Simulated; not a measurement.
# TmH2, HSE06: a self-consistent calculation at fixed positions

Program: an electronic-structure code (development build), plane waves with its own PAW datasets. The cell matches entry 9009047 of the Crystallography Open Database, at 0.971 times its volume per atom.

## Input

Lengths are in Å, energies in eV and positions fractional. Keys for the starting density, mixing and convergence are left out.

```yaml
crystal:
  lattice:
    - [0.0, 2.519778, 2.519778]
    - [2.519778, 0.0, 2.519778]
    - [2.519778, 2.519778, 0.0]
  atoms:
    - { symbol: Tm, position: [0.0, 0.0, 0.0], spin: 2.0 }
    - { symbol: H, position: [0.25, 0.25, 0.25], spin: 0.0 }
    - { symbol: H, position: [0.75, 0.75, 0.75], spin: 0.0 }
kpoints:
  mp_grid: { grid: [4, 4, 4], shift: [0, 0, 0] }
magnetization:
  spin_polarized: true
scf:
  occupations: { method: fermi_dirac }
hamiltonian:
  pseudopotentials: { kind: paw }
  xc: hse06
basis:
  ecutwfc: 420
```

## Result

The hybrid ran on the mesh above. Its free energy and density were then corrected to a 6×6×6 mesh, by adding the change that a PBE run showed between the two meshes.

- Free energy: -12944.6655 eV per cell, -4314.8885 eV per atom (its zero depends on the PAW datasets)
- Valence electrons: 25
- Spin: collinear
- Total spin moment of the cell: about 2.2 μB

Electrons near each atom are the smooth valence density's integral over a sphere (radii in Å: Tm 1.40, H 0.66). The spheres may overlap, only waves up to 11 Å⁻¹ are summed, and the values aren't ionic charges. The spin moments are the program's own, from other spheres that don't overlap.

| Atom | Electrons | Spin moment, μB |
|---|---|---|
| Tm 1 | 20.78 | 1.98 |
| H 2 | 0.72 | 0.00 |
| H 3 | 0.72 | 0.00 |

Long-wave Fourier components of the smooth valence density, as its integral over the cell times exp(-iG·r), in electrons:

| h k l | d, Å | Re | Im |
|---|---|---|---|
| 0 0 1 | 2.910 | 15.2 | 0.00 |
| 0 1 0 | 2.910 | 15.2 | 0.00 |
| 1 0 0 | 2.910 | 15.2 | 0.00 |
| 1 1 1 | 2.910 | 15.2 | 0.00 |
| 0 1 1 | 2.520 | 12.6 | 0.00 |
| 1 0 1 | 2.520 | 12.6 | 0.00 |
| 1 1 0 | 2.520 | 12.6 | 0.00 |
| 0 1 -1 | 1.782 | 10.9 | 0.00 |
| 1 0 -1 | 1.782 | 10.9 | 0.00 |
| 1 1 2 | 1.782 | 10.9 | 0.00 |
| 1 2 1 | 1.782 | 10.9 | 0.00 |
| 1 -1 0 | 1.782 | 10.9 | 0.00 |
| 2 1 1 | 1.782 | 10.9 | 0.00 |
| 0 1 2 | 1.520 | 8.19 | 0.00 |

This state isn't known to be the ground state. A hybrid can settle in a wrong state on a partly filled d or f shell, so these values are doubtful.
